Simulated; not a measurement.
# Sb4Ag2Nd2, PBE: a self-consistent calculation at fixed positions

Program: an electronic-structure code (development build), plane waves with its own PAW datasets. The cell is a known structure type with other elements put in, at an estimated volume. It was generated, and needn't be a real material.

## Input

Lengths are in Å, energies in eV and positions fractional. Keys for the starting density, mixing and convergence are left out.

```yaml
crystal:
  lattice:
    - [4.30679407, 0.0, 0.0]
    - [0.0, 4.30679407, 0.0]
    - [0.0, 0.0, 10.58120644]
  atoms:
    - { symbol: Sb, position: [0.75, 0.25, 0.0], spin: 0.0 }
    - { symbol: Sb, position: [0.25, 0.75, 0.0], spin: 0.0 }
    - { symbol: Ag, position: [0.75, 0.25, 0.5], spin: 0.0 }
    - { symbol: Ag, position: [0.25, 0.75, 0.5], spin: 0.0 }
    - { symbol: Sb, position: [0.25, 0.25, 0.67363], spin: 0.0 }
    - { symbol: Sb, position: [0.75, 0.75, 0.32637], spin: 0.0 }
    - { symbol: Nd, position: [0.25, 0.25, 0.23788], spin: 3.0 }
    - { symbol: Nd, position: [0.75, 0.75, 0.76212], spin: -3.0 }
kpoints:
  mp_grid: { grid: [4, 4, 2], shift: [0.5, 0.5, 0.0] }
magnetization:
  spin_polarized: true
scf:
  occupations: { method: fermi_dirac }
hamiltonian:
  pseudopotentials: { kind: paw }
  xc: pbe
basis:
  ecutwfc: 420
```

## Result

- Free energy: -55786.2762 eV per cell, -6973.2845 eV per atom (its zero depends on the PAW datasets)
- Energy extrapolated to zero smearing: -55786.1638 eV per cell
- Valence electrons: 126
- k-points at the start of the run: 16 (the crystal's symmetry wasn't imposed)
- Spin: collinear
- Total spin moment of the cell: about 0.0 μB

Electrons near each atom are the smooth valence density's integral over a sphere (radii in Å: Sb 1.40, Ag 1.40, Nd 1.40). The spheres may overlap, only waves up to 11 Å⁻¹ are summed, and the values aren't ionic charges. The spin moments are the program's own, from other spheres that don't overlap.

| Atom | Electrons | Spin moment, μB |
|---|---|---|
| Sb 1 | 13.13 | 0.00 |
| Sb 2 | 13.13 | 0.00 |
| Ag 3 | 18.14 | 0.00 |
| Ag 4 | 18.14 | 0.00 |
| Sb 5 | 13.25 | 0.03 |
| Sb 6 | 13.25 | -0.03 |
| Nd 7 | 11.57 | 3.23 |
| Nd 8 | 11.57 | -3.23 |

Long-wave Fourier components of the smooth valence density, as its integral over the cell times exp(-iG·r), in electrons:

| h k l | d, Å | Re | Im |
|---|---|---|---|
| 0 0 1 | 10.581 | -19.3 | 0.00 |
| 0 0 2 | 5.291 | 22.4 | 0.00 |
| 0 1 1 | 3.989 | 1.82 | 0.00 |
| 0 1 -1 | 3.989 | -1.82 | 0.00 |
| 1 0 1 | 3.989 | 1.82 | 0.00 |
| 1 0 -1 | 3.989 | -1.82 | 0.00 |
| 0 0 3 | 3.527 | 8.29 | 0.00 |
| 0 1 2 | 3.340 | -18.1 | 0.00 |
| 0 1 -2 | 3.340 | 18.1 | 0.00 |
| 1 0 2 | 3.340 | -18.1 | 0.00 |
| 1 0 -2 | 3.340 | 18.1 | 0.00 |
| 1 1 0 | 3.045 | 12.3 | 0.00 |
| 1 -1 0 | 3.045 | -12.3 | 0.00 |
| 1 1 1 | 2.927 | -0.36 | 0.00 |

This state isn't known to be the ground state. An open f shell has many self-consistent states, and a run often ends in a higher one.
